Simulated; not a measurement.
# Ni2S2TlCo, r2SCAN: a self-consistent calculation at fixed positions

Program: an electronic-structure code (development build), plane waves with its own PAW datasets. The cell is a crystal's, with a point defect. It was generated, and needn't be a real material.

## Input

Lengths are in Å, energies in eV and positions fractional. Keys for the starting density, mixing and convergence are left out.

```yaml
crystal:
  lattice:
    - [-0.006308, 3.862759, -0.000367]
    - [3.850596, -0.006308, 0.010126]
    - [1.905094, 1.928844, -6.502505]
  atoms:
    - { symbol: Ni, position: [0.736878, 0.263409, 0.482583] }
    - { symbol: Ni, position: [0.262966, 0.736123, 0.486518] }
    - { symbol: S, position: [0.352168, 0.40279, 0.264436] }
    - { symbol: S, position: [0.626381, 0.617549, 0.75037] }
    - { symbol: Tl, position: [0.990607, 0.995615, 0.009549] }
    - { symbol: Co, position: [0.048771, 0.621387, 0.811478] }
kpoints:
  mp_grid: { grid: [5, 5, 3], shift: [0.5, 0.5, 0.0] }
magnetization:
  spin_polarized: false
scf:
  occupations: { method: fermi_dirac }
  lower_state_search: "off"
hamiltonian:
  pseudopotentials: { kind: paw }
  xc: r2scan
basis:
  ecutwfc: 500
```

## Result

- Free energy: -30089.9313 eV per cell, -5014.9885 eV per atom (its zero depends on the PAW datasets)
- Energy extrapolated to zero smearing: -30089.8170 eV per cell
- Valence electrons: 78
- k-points at the start of the run: 38
- Spin: not polarised

Electrons near each atom are the smooth valence density's integral over a sphere (radii in Å: Ni 1.38, S 1.32, Tl 1.40, Co 1.39). The spheres may overlap, only waves up to 11 Å⁻¹ are summed, and the values aren't ionic charges.

| Atom | Electrons |
|---|---|
| Ni 1 | 17.44 |
| Ni 2 | 17.80 |
| S 3 | 5.36 |
| S 4 | 6.16 |
| Tl 5 | 11.49 |
| Co 6 | 18.21 |

Long-wave Fourier components of the smooth valence density, as its integral over the cell times exp(-iG·r), in electrons:

| h k l | d, Å | Re | Im |
|---|---|---|---|
| 0 0 1 | 6.507 | -16.8 | 10.7 |
| 1 0 1 | 3.703 | 15.0 | 10.9 |
| 1 0 0 | 3.703 | 14.7 | -3.99 |
| 0 1 0 | 3.698 | -9.72 | 10.2 |
| 0 1 1 | 3.687 | -6.25 | -5.24 |
| 0 0 2 | 3.254 | 19.9 | 14.3 |
| 0 1 -1 | 2.887 | 16.9 | 11.8 |
| 1 0 2 | 2.885 | 1.32 | 9.94 |
| 1 0 -1 | 2.885 | 13.3 | -11.4 |
| 0 1 2 | 2.872 | 9.24 | -13.9 |
| 1 -1 0 | 2.732 | -26.0 | -4.57 |
| 1 1 1 | 2.723 | -27.3 | -4.03 |
| 1 -1 1 | 2.522 | 31.3 | -9.20 |
| 1 -1 -1 | 2.515 | 20.5 | 5.53 |

This state isn't known to be the ground state.
